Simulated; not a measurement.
# SrAs2Cu3, r2SCAN +U with spin-orbit coupling: a self-consistent calculation at fixed positions

Program: an electronic-structure code (development build), plane waves with its own PAW datasets. The cell is a crystal's, with a point defect. It was generated, and needn't be a real material.

## Input

Lengths are in Å, energies in eV and positions fractional. Keys for the starting density, mixing and convergence are left out.

```yaml
crystal:
  lattice:
    - [2.115345, 3.662554, -0.000259]
    - [-2.114519, 3.662077, 0.000481]
    - [-0.001652, -2.441305, 7.865464]
  atoms:
    - { symbol: Sr, position: [0.995458, 0.003262, 0.009824] }
    - { symbol: As, position: [0.185889, 0.297303, 0.735616] }
    - { symbol: As, position: [0.800819, 0.666508, 0.263781] }
    - { symbol: Cu, position: [0.160935, 0.075844, 0.409723], spin: 1, spin_axis: [0.50014, 0.86595, -6.0e-05] }
    - { symbol: Cu, position: [0.449003, 0.443938, 0.290205], spin: 1, spin_axis: [0.50014, 0.86595, -6.0e-05] }
    - { symbol: Cu, position: [0.575548, 0.631426, 0.710363], spin: 1, spin_axis: [0.50014, 0.86595, -6.0e-05] }
kpoints:
  mp_grid: { grid: [5, 5, 3], shift: [0.0, 0.0, 0.5] }
magnetization:
  noncollinear: true
  spin_orbit: true
scf:
  occupations: { method: gaussian, width: 0.0605 }
hamiltonian:
  pseudopotentials: { kind: paw_fr }
  xc: r2scan
  hubbard:
    projectors: all-electron-ortho-atomic
    sites: [{ species: Cu, l: d, u_eff: 6.41 }]
basis:
  ecutwfc: 500
```

## Result

- Free energy: -33162.4502 eV per cell, -5527.0750 eV per atom (its zero depends on the PAW datasets)
- Energy extrapolated to zero smearing: -33162.4471 eV per cell
- Valence electrons: 97
- k-points at the start of the run: 75
- Spin: spinor wavefunctions, with every site's spin moment under 0.01 μB

Electrons near each atom are the smooth valence density's integral over a sphere (radii in Å: Sr 1.40, As 1.40, Cu 1.40). The spheres may overlap, only waves up to 11 Å⁻¹ are summed, and the values aren't ionic charges.

| Atom | Electrons |
|---|---|
| Sr 1 | 8.06 |
| As 2 | 14.20 |
| As 3 | 14.33 |
| Cu 4 | 18.50 |
| Cu 5 | 18.83 |
| Cu 6 | 18.63 |

Eigenvalues of the Hubbard occupation matrices (spin and orbital together):

- Cu 4 3d: 0.98 0.98 0.99 0.99 0.99 0.99 0.99 0.99 0.99 0.99
- Cu 5 3d: 0.97 0.97 0.98 0.98 0.99 0.99 0.99 0.99 1.00 1.00
- Cu 6 3d: 0.97 0.97 0.98 0.98 0.99 0.99 0.99 0.99 1.00 1.00

Long-wave Fourier components of the smooth valence density, as its integral over the cell times exp(-iG·r), in electrons:

| h k l | d, Å | Re | Im |
|---|---|---|---|
| 0 0 1 | 7.865 | -18.3 | -10.2 |
| 0 0 2 | 3.933 | -38.6 | 13.9 |
| 1 0 0 | 3.620 | -6.93 | -10.5 |
| 0 1 0 | 3.619 | -14.8 | -2.16 |
| 1 1 -1 | 3.619 | -12.2 | 23.9 |
| 1 0 -1 | 3.499 | 2.93 | 13.8 |
| 1 1 0 | 3.498 | 1.16 | -24.2 |
| 0 1 -1 | 3.498 | 0.72 | 6.08 |
| 0 1 1 | 3.112 | -0.22 | 2.87 |
| 1 0 1 | 3.112 | 5.60 | 7.35 |
| 1 1 -2 | 3.111 | 9.37 | -2.92 |
| 1 0 -2 | 2.894 | 10.7 | -12.8 |
| 1 1 1 | 2.893 | 14.7 | 5.23 |
| 0 1 -2 | 2.893 | 27.5 | -15.8 |

This state isn't known to be the ground state.
